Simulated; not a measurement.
# Mg2FeSnS4, r2SCAN: a self-consistent calculation at fixed positions

Program: an electronic-structure code (development build), plane waves with its own PAW datasets. The cell is a known structure type with other elements put in, at an estimated volume. It was generated, and needn't be a real material.

## Input

Lengths are in Å, energies in eV and positions fractional. Keys for the starting density, mixing and convergence are left out.

```yaml
crystal:
  lattice:
    - [0.0, 5.53740431, 0.0]
    - [5.53740431, 0.0, 0.0]
    - [2.76870165, 2.76870165, -5.44950841]
  atoms:
    - { symbol: Mg, position: [0.75, 0.25, 0.5] }
    - { symbol: Mg, position: [0.25, 0.75, 0.5] }
    - { symbol: Fe, position: [0.0, 0.0, 0.0] }
    - { symbol: Sn, position: [0.5, 0.5, 0.0] }
    - { symbol: S, position: [0.62593, 0.62593, 0.25976] }
    - { symbol: S, position: [0.37407, 0.88569, 0.74024] }
    - { symbol: S, position: [0.11431, 0.11431, 0.25976] }
    - { symbol: S, position: [0.88569, 0.37407, 0.74024] }
kpoints:
  mp_grid: { grid: [4, 4, 4], shift: [0.0, 0.0, 0.5] }
magnetization:
  spin_polarized: false
scf:
  occupations: { method: fermi_dirac }
  lower_state_search: "off"
hamiltonian:
  pseudopotentials: { kind: paw }
  xc: r2scan
basis:
  ecutwfc: 500
```

## Result

- Free energy: -18004.7625 eV per cell, -2250.5953 eV per atom (its zero depends on the PAW datasets)
- Energy extrapolated to zero smearing: -18004.6281 eV per cell
- Valence electrons: 74
- k-points at the start of the run: 11
- Spin: not polarised

Electrons near each atom are the smooth valence density's integral over a sphere (radii in Å: Mg 1.40, Fe 1.40, Sn 1.40, S 1.32). The spheres may overlap, only waves up to 11 Å⁻¹ are summed, and the values aren't ionic charges.

| Atom | Electrons |
|---|---|
| Mg 1 | 9.32 |
| Mg 2 | 9.32 |
| Fe 3 | 15.53 |
| Sn 4 | 12.36 |
| S 5 | 5.52 |
| S 6 | 5.52 |
| S 7 | 5.52 |
| S 8 | 5.52 |

Long-wave Fourier components of the smooth valence density, as its integral over the cell times exp(-iG·r), in electrons:

| h k l | d, Å | Re | Im |
|---|---|---|---|
| 0 0 1 | 5.449 | 7.22 | 0.00 |
| 0 1 0 | 4.937 | 3.44 | 0.00 |
| 0 1 1 | 4.937 | 3.44 | 0.00 |
| 1 0 0 | 4.937 | 3.44 | 0.00 |
| 1 0 1 | 4.937 | 3.44 | 0.00 |
| 1 -1 0 | 3.916 | 7.08 | 0.00 |
| 1 1 1 | 3.916 | 7.08 | 0.00 |
| 1 -1 1 | 3.180 | 34.8 | -11.7 |
| 1 -1 -1 | 3.180 | 34.8 | 11.7 |
| 1 1 0 | 3.180 | 34.8 | -11.7 |
| 1 1 2 | 3.180 | 34.8 | 11.7 |
| 0 1 2 | 3.038 | 3.08 | 0.00 |
| 0 1 -1 | 3.038 | 3.08 | 0.00 |
| 1 0 2 | 3.038 | 3.08 | 0.00 |

This state isn't known to be the ground state.
